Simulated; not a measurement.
# PAl, BLYP: a self-consistent calculation at fixed positions

Program: an electronic-structure code (development build), plane waves with its own PAW datasets. The cell is a known structure type with other elements put in, then strained and with its atoms displaced. It was generated, and needn't be a real material.

## Input

Lengths are in Å, energies in eV and positions fractional. Keys for the starting density, mixing and convergence are left out.

```yaml
crystal:
  lattice:
    - [-0.000993, 2.638124, 2.601659]
    - [2.715077, -0.057698, 2.658364]
    - [2.635408, 2.61516, 0.021971]
  atoms:
    - { symbol: P, position: [0.242454, 0.260945, 0.262929] }
    - { symbol: Al, position: [0.006705, 0.000693, 0.000999] }
kpoints:
  mp_grid: { grid: [6, 6, 6], shift: [0.5, 0.5, 0.0] }
magnetization:
  spin_polarized: false
scf:
  occupations: { method: fermi_dirac }
  lower_state_search: "off"
hamiltonian:
  pseudopotentials: { kind: paw }
  xc: blyp
basis:
  ecutwfc: 420
```

## Result

- Free energy: -1301.6834 eV per cell, -650.8417 eV per atom (its zero depends on the PAW datasets)
- Energy extrapolated to zero smearing: -1301.6834 eV per cell
- Valence electrons: 8
- k-points at the start of the run: 108
- Spin: not polarised

Electrons near each atom are the smooth valence density's integral over a sphere (radii in Å: P 1.39, Al 1.40). The spheres may overlap, only waves up to 11 Å⁻¹ are summed, and the values aren't ionic charges.

| Atom | Electrons |
|---|---|
| P 1 | 4.97 |
| Al 2 | 2.57 |

Long-wave Fourier components of the smooth valence density, as its integral over the cell times exp(-iG·r), in electrons:

| h k l | d, Å | Re | Im |
|---|---|---|---|
| 0 1 0 | 3.134 | 0.49 | -2.14 |
| 1 0 0 | 3.046 | 0.66 | -2.02 |
| 1 1 1 | 3.045 | 0.77 | 1.96 |
| 0 0 1 | 3.012 | 0.37 | -1.95 |
| 0 1 1 | 2.674 | -1.11 | 0.21 |
| 1 0 1 | 2.654 | -1.10 | 0.05 |
| 1 1 0 | 2.618 | -1.06 | 0.00 |
| 1 -1 0 | 1.913 | 0.09 | 0.02 |
| 1 2 1 | 1.899 | 0.06 | -0.02 |
| 1 1 2 | 1.856 | -0.02 | -0.01 |
| 1 0 -1 | 1.844 | -0.03 | 0.02 |
| 0 2 1 | 1.637 | -0.23 | -0.15 |
| 1 -1 1 | 1.623 | -0.22 | 0.19 |
| 1 -1 -1 | 1.606 | -0.19 | -0.21 |

This state isn't known to be the ground state.
